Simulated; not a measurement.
# IrO3Ba, PBE: a self-consistent calculation at fixed positions

Program: an electronic-structure code (development build), plane waves with its own PAW datasets. The cell is a known structure type with other elements put in, at an estimated volume. It was generated, and needn't be a real material.

## Input

Lengths are in Å, energies in eV and positions fractional. Keys for the starting density, mixing and convergence are left out.

```yaml
crystal:
  lattice:
    - [4.030431, 0.0, 0.0]
    - [0.0, 4.030431, 0.0]
    - [0.0, 0.0, 4.030431]
  atoms:
    - { symbol: Ir, position: [0.5, 0.5, 0.5] }
    - { symbol: O, position: [0.5, 0.5, 0.0] }
    - { symbol: O, position: [0.0, 0.5, 0.5] }
    - { symbol: O, position: [0.5, 0.0, 0.5] }
    - { symbol: Ba, position: [0.0, 0.0, 0.0] }
kpoints:
  mp_grid: { grid: [5, 5, 5], shift: [0.0, 0.0, 0.0] }
magnetization:
  spin_polarized: false
scf:
  occupations: { method: cold, width: 0.0322 }
  lower_state_search: "off"
hamiltonian:
  pseudopotentials: { kind: paw }
  xc: pbe
basis:
  ecutwfc: 420
```

## Result

- Free energy: -19587.1174 eV per cell, -3917.4235 eV per atom (its zero depends on the PAW datasets)
- Energy extrapolated to zero smearing: -19587.1176 eV per cell
- Valence electrons: 45
- k-points at the start of the run: 10
- Spin: not polarised

Electrons near each atom are the smooth valence density's integral over a sphere (radii in Å: Ir 1.40, O 0.95, Ba 1.40). The spheres may overlap, only waves up to 11 Å⁻¹ are summed, and the values aren't ionic charges.

| Atom | Electrons |
|---|---|
| Ir 1 | 16.36 |
| O 2 | 5.72 |
| O 3 | 5.72 |
| O 4 | 5.72 |
| Ba 5 | 7.43 |

Long-wave Fourier components of the smooth valence density, as the integral over the cell of the density times exp(-iG·r), in electrons:

| h k l | d, Å | Re | Im |
|---|---|---|---|
| 0 0 1 | 4.030 | -12.0 | 0.00 |
| 0 1 0 | 4.030 | -12.0 | 0.00 |
| 1 0 0 | 4.030 | -12.0 | 0.00 |
| 0 1 1 | 2.850 | 8.03 | 0.00 |
| 0 1 -1 | 2.850 | 8.03 | 0.00 |
| 1 0 1 | 2.850 | 8.03 | 0.00 |
| 1 0 -1 | 2.850 | 8.03 | 0.00 |
| 1 1 0 | 2.850 | 8.03 | 0.00 |
| 1 -1 0 | 2.850 | 8.03 | 0.00 |
| 1 1 1 | 2.327 | 5.41 | 0.00 |
| 1 1 -1 | 2.327 | 5.41 | 0.00 |
| 1 -1 1 | 2.327 | 5.41 | 0.00 |
| 1 -1 -1 | 2.327 | 5.41 | 0.00 |
| 0 0 2 | 2.015 | 15.8 | 0.00 |

This state isn't known to be the ground state.
